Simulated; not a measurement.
# Sm2O6Li2, PBE: a self-consistent calculation at fixed positions

Program: an electronic-structure code (development build), plane waves with its own PAW datasets. The cell is a known structure type with other elements put in, at an estimated volume. It was generated, and needn't be a real material.

## Input

Lengths are in Å, energies in eV and positions fractional. Keys for the starting density, mixing and convergence are left out.

```yaml
crystal:
  lattice:
    - [5.63224702, 0.0, 0.0]
    - [-2.81612402, 4.87767088, 0.0]
    - [-2.81612402, 1.62588995, 5.02066505]
  atoms:
    - { symbol: Sm, position: [0.0013, 0.9987, 0.0039] }
    - { symbol: Sm, position: [0.5013, 0.4987, 0.5039] }
    - { symbol: O, position: [0.1203, 0.2742, 0.2103] }
    - { symbol: O, position: [0.7258, 0.6358, 0.2103] }
    - { symbol: O, position: [0.3642, 0.8797, 0.2103] }
    - { symbol: O, position: [0.2258, 0.3797, 0.7103] }
    - { symbol: O, position: [0.8642, 0.7742, 0.7103] }
    - { symbol: O, position: [0.6203, 0.1358, 0.7103] }
    - { symbol: Li, position: [0.282, 0.718, 0.846] }
    - { symbol: Li, position: [0.782, 0.218, 0.346] }
kpoints:
  mp_grid: { grid: [4, 4, 4], shift: [0.0, 0.0, 0.0] }
magnetization:
  spin_polarized: true
scf:
  occupations: { method: fermi_dirac }
hamiltonian:
  pseudopotentials: { kind: paw }
  xc: pbe
basis:
  ecutwfc: 420
```

## Result

- Free energy: -20306.9982 eV per cell, -2030.6998 eV per atom (its zero depends on the PAW datasets)
- Energy extrapolated to zero smearing: -20306.8375 eV per cell
- Valence electrons: 74
- k-points at the start of the run: 13
- Spin: collinear
- Total spin moment of the cell: about 6.0 μB

Electrons near each atom are the smooth valence density's integral over a sphere (radii in Å: Sm 1.40, O 0.95, Li 1.40). The spheres may overlap, only waves up to 11 Å⁻¹ are summed, and the values aren't ionic charges. The spin moments are the program's own, from other spheres that don't overlap.

| Atom | Electrons | Spin moment, μB |
|---|---|---|
| Sm 1 | 14.15 | 4.27 |
| Sm 2 | 14.15 | 4.27 |
| O 3 | 5.57 | -0.47 |
| O 4 | 5.57 | -0.47 |
| O 5 | 5.57 | -0.47 |
| O 6 | 5.57 | -0.47 |
| O 7 | 5.57 | -0.47 |
| O 8 | 5.57 | -0.47 |
| Li 9 | 2.61 | 0.00 |
| Li 10 | 2.61 | 0.00 |

Long-wave Fourier components of the smooth valence density, as its integral over the cell times exp(-iG·r), in electrons:

| h k l | d, Å | Re | Im |
|---|---|---|---|
| 1 0 -1 | 4.094 | 22.4 | -3.28 |
| 1 -1 0 | 4.094 | 22.4 | 3.28 |
| 0 1 1 | 4.094 | 22.4 | 3.28 |
| 0 1 -1 | 2.981 | 15.5 | 3.52 |
| 1 0 1 | 2.981 | 15.5 | -3.52 |
| 1 -1 -2 | 2.981 | 15.5 | 3.52 |
| 1 1 0 | 2.816 | 7.71 | 0.00 |
| 1 -2 -1 | 2.816 | 7.71 | 0.00 |
| 2 -1 -1 | 2.816 | 7.71 | 0.00 |
| 0 0 2 | 2.510 | -7.54 | -8.74 |
| 2 -1 0 | 2.456 | 17.6 | 4.48 |
| 2 -1 -2 | 2.456 | -17.6 | 4.48 |
| 1 1 1 | 2.456 | -17.6 | -4.48 |
| 1 1 -1 | 2.456 | 17.6 | -4.48 |

This state isn't known to be the ground state. An open f shell has many self-consistent states, and a run often ends in a higher one.
